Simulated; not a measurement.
# YRbFe2O5, BLYP +U: a self-consistent calculation at fixed positions

Program: an electronic-structure code (development build), plane waves with its own PAW datasets. The cell is a known structure type with other elements put in, at an estimated volume. It was generated, and needn't be a real material.

## Input

Lengths are in Å, energies in eV and positions fractional. Keys for the starting density, mixing and convergence are left out.

```yaml
crystal:
  lattice:
    - [4.042519, 0.0, 0.0]
    - [0.0, 4.022107, 0.0]
    - [0.0, 0.0, 7.775267]
  atoms:
    - { symbol: "Y", position: [0.0, 0.0, 0.5] }
    - { symbol: Rb, position: [0.0, 0.0, 0.0] }
    - { symbol: Fe, position: [0.5, 0.5, 0.26399], spin: 4.0 }
    - { symbol: Fe, position: [0.5, 0.5, 0.73601], spin: -4.0 }
    - { symbol: O, position: [0.5, 0.5, 0.0] }
    - { symbol: O, position: [0.5, 0.0, 0.3137] }
    - { symbol: O, position: [0.5, 0.0, 0.6863] }
    - { symbol: O, position: [0.0, 0.5, 0.3127] }
    - { symbol: O, position: [0.0, 0.5, 0.6873] }
kpoints:
  mp_grid: { grid: [5, 5, 3], shift: [0.0, 0.0, 0.5] }
magnetization:
  spin_polarized: true
scf:
  occupations: { method: fermi_dirac, width: 0.0165 }
hamiltonian:
  pseudopotentials: { kind: paw }
  xc: blyp
  hubbard:
    projectors: all-electron-ortho-atomic
    sites:
      - { species: Fe, l: d, u_eff: 6.39 }
      - { species: O, l: p, u_eff: 0.0 }
    v: [{ species: [Fe, O], l: [d, p], v: 1.41, r_cut: 2.457 }]
basis:
  ecutwfc: 420
```

## Result

- Free energy: -18965.9058 eV per cell, -2107.3229 eV per atom (its zero depends on the PAW datasets)
- Energy extrapolated to zero smearing: -18965.9058 eV per cell
- Valence electrons: 82
- k-points at the start of the run: 18
- Spin: collinear
- Total spin moment of the cell: about 0.0 μB

Electrons near each atom are the smooth valence density's integral over a sphere (radii in Å: Y 1.40, Rb 1.40, Fe 1.40, O 0.95). The spheres may overlap, only waves up to 11 Å⁻¹ are summed, and the values aren't ionic charges. The spin moments are the program's own, from other spheres that don't overlap.

| Atom | Electrons | Spin moment, μB |
|---|---|---|
| Y 1 | 8.76 | 0.00 |
| Rb 2 | 7.51 | 0.00 |
| Fe 3 | 15.39 | 3.83 |
| Fe 4 | 15.39 | -3.83 |
| O 5 | 5.58 | 0.00 |
| O 6 | 5.68 | 0.21 |
| O 7 | 5.68 | -0.21 |
| O 8 | 5.68 | 0.21 |
| O 9 | 5.68 | -0.21 |

Long-wave Fourier components of the smooth valence density, as its integral over the cell times exp(-iG·r), in electrons:

| h k l | d, Å | Re | Im |
|---|---|---|---|
| 0 0 1 | 7.775 | -7.37 | 0.00 |
| 1 0 0 | 4.043 | -18.1 | 0.00 |
| 0 1 0 | 4.022 | -18.1 | 0.00 |
| 0 0 2 | 3.888 | -21.9 | 0.00 |
| 1 0 1 | 3.587 | -4.00 | 0.00 |
| 1 0 -1 | 3.587 | -4.00 | 0.00 |
| 0 1 1 | 3.572 | -4.10 | 0.00 |
| 0 1 -1 | 3.572 | -4.10 | 0.00 |
| 1 1 0 | 2.851 | 17.2 | 0.00 |
| 1 -1 0 | 2.851 | 17.2 | 0.00 |
| 1 0 2 | 2.802 | 25.4 | 0.00 |
| 1 0 -2 | 2.802 | 25.4 | 0.00 |
| 0 1 2 | 2.795 | 25.5 | 0.00 |
| 0 1 -2 | 2.795 | 25.5 | 0.00 |

This state isn't known to be the ground state.
